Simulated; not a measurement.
# CeSi2Na2, PBE: a self-consistent calculation at fixed positions

Program: an electronic-structure code (development build), plane waves with its own PAW datasets. The cell is a known structure type with other elements put in, at an estimated volume. It was generated, and needn't be a real material.

## Input

Lengths are in Å, energies in eV and positions fractional. Keys for the starting density, mixing and convergence are left out.

```yaml
crystal:
  lattice:
    - [0.0, 4.529022, 0.0]
    - [4.529022, 0.0, 0.0]
    - [2.264511, 2.264511, -5.282999]
  atoms:
    - { symbol: Ce, position: [0.0, 0.0, 0.0] }
    - { symbol: Si, position: [0.375, 0.375, 0.25] }
    - { symbol: Si, position: [0.625, 0.625, 0.75] }
    - { symbol: Na, position: [0.75, 0.25, 0.5] }
    - { symbol: Na, position: [0.25, 0.75, 0.5] }
kpoints:
  mp_grid: { grid: [4, 4, 4], shift: [0.0, 0.0, 0.0] }
magnetization:
  spin_polarized: false
scf:
  occupations: { method: fermi_dirac }
  lower_state_search: "off"
hamiltonian:
  pseudopotentials: { kind: paw }
  xc: pbe
basis:
  ecutwfc: 420
```

## Result

- Free energy: -10818.7428 eV per cell, -2163.7486 eV per atom (its zero depends on the PAW datasets)
- Energy extrapolated to zero smearing: -10818.5984 eV per cell
- Valence electrons: 38
- k-points at the start of the run: 13
- Spin: not polarised

Electrons near each atom are the smooth valence density's integral over a sphere (radii in Å: Ce 1.40, Si 1.40, Na 1.40). The spheres may overlap, only waves up to 11 Å⁻¹ are summed, and the values aren't ionic charges.

| Atom | Electrons |
|---|---|
| Ce 1 | 9.22 |
| Si 2 | 3.16 |
| Si 3 | 3.16 |
| Na 4 | 8.69 |
| Na 5 | 8.69 |

Long-wave Fourier components of the smooth valence density, as its integral over the cell times exp(-iG·r), in electrons:

| h k l | d, Å | Re | Im |
|---|---|---|---|
| 0 0 1 | 5.283 | -7.42 | 0.00 |
| 0 1 0 | 4.163 | 3.89 | 0.00 |
| 0 1 1 | 4.163 | 3.89 | 0.00 |
| 1 0 0 | 4.163 | 3.89 | 0.00 |
| 1 0 1 | 4.163 | 3.89 | 0.00 |
| 1 1 1 | 3.203 | -6.19 | 0.00 |
| 1 -1 0 | 3.203 | -6.19 | 0.00 |
| 0 1 2 | 2.780 | 5.26 | 0.00 |
| 0 1 -1 | 2.780 | 5.26 | 0.00 |
| 1 0 2 | 2.780 | 5.26 | 0.00 |
| 1 0 -1 | 2.780 | 5.26 | 0.00 |
| 1 1 0 | 2.739 | 16.6 | 0.00 |
| 1 1 2 | 2.739 | 16.6 | 0.00 |
| 1 -1 1 | 2.739 | 16.6 | 0.00 |

This state isn't known to be the ground state.
